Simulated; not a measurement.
# W8Ca4, PBEsol: a self-consistent calculation at fixed positions

Program: an electronic-structure code (development build), plane waves with its own PAW datasets. The cell is a known structure type with other elements put in, at an estimated volume. It was generated, and needn't be a real material.

## Input

Lengths are in Å, energies in eV and positions fractional. Keys for the starting density, mixing and convergence are left out.

```yaml
crystal:
  lattice:
    - [6.767074, 0.0, 0.0]
    - [0.0, 4.08994, 0.0]
    - [0.0, 0.0, 7.73902]
  atoms:
    - { symbol: W, position: [0.3573, 0.25, 0.4269] }
    - { symbol: W, position: [0.1427, 0.75, 0.9269] }
    - { symbol: W, position: [0.8573, 0.25, 0.0731] }
    - { symbol: W, position: [0.6427, 0.75, 0.5731] }
    - { symbol: Ca, position: [0.2378, 0.25, 0.1071] }
    - { symbol: Ca, position: [0.2622, 0.75, 0.6071] }
    - { symbol: Ca, position: [0.7378, 0.25, 0.3929] }
    - { symbol: Ca, position: [0.7622, 0.75, 0.8929] }
    - { symbol: W, position: [0.9737, 0.25, 0.6766] }
    - { symbol: W, position: [0.5263, 0.75, 0.1766] }
    - { symbol: W, position: [0.4737, 0.25, 0.8234] }
    - { symbol: W, position: [0.0263, 0.75, 0.3234] }
kpoints:
  mp_grid: { grid: [3, 5, 3], shift: [0.5, 0.0, 0.5] }
magnetization:
  spin_polarized: false
scf:
  occupations: { method: methfessel_paxton, width: 0.0619 }
  lower_state_search: "off"
hamiltonian:
  pseudopotentials: { kind: paw }
  xc: pbesol
basis:
  ecutwfc: 420
```

## Result

- Free energy: -89200.4054 eV per cell, -7433.3671 eV per atom (its zero depends on the PAW datasets)
- Energy extrapolated to zero smearing: -89200.4051 eV per cell
- Valence electrons: 152
- k-points at the start of the run: 12
- Spin: not polarised

Electrons near each atom are the smooth valence density's integral over a sphere (radii in Å: W 1.40, Ca 1.40). The spheres may overlap, only waves up to 11 Å⁻¹ are summed, and the values aren't ionic charges.

| Atom | Electrons |
|---|---|
| W 1 | 12.49 |
| W 2 | 12.49 |
| W 3 | 12.49 |
| W 4 | 12.49 |
| Ca 5 | 9.42 |
| Ca 6 | 9.42 |
| Ca 7 | 9.42 |
| Ca 8 | 9.42 |
| W 9 | 12.17 |
| W 10 | 12.17 |
| W 11 | 12.17 |
| W 12 | 12.17 |

Long-wave Fourier components of the smooth valence density, as its integral over the cell times exp(-iG·r), in electrons:

| h k l | d, Å | Re | Im |
|---|---|---|---|
| 1 0 1 | 5.094 | 7.27 | 0.00 |
| 1 0 -1 | 5.094 | 7.27 | 0.00 |
| 0 0 2 | 3.869 | 6.20 | 0.00 |
| 0 1 1 | 3.616 | -0.55 | 0.00 |
| 0 1 -1 | 3.616 | 0.55 | 0.00 |
| 2 0 0 | 3.384 | -0.82 | 0.00 |
| 1 0 2 | 3.359 | 0.45 | 0.00 |
| 1 0 -2 | 3.359 | -0.45 | 0.00 |
| 1 1 1 | 3.189 | 1.12 | 0.00 |
| 1 1 -1 | 3.189 | 1.12 | 0.00 |
| 1 -1 1 | 3.189 | -1.12 | 0.00 |
| 1 -1 -1 | 3.189 | -1.12 | 0.00 |
| 2 0 1 | 3.100 | 2.16 | 0.00 |
| 2 0 -1 | 3.100 | -2.16 | 0.00 |

This state isn't known to be the ground state.
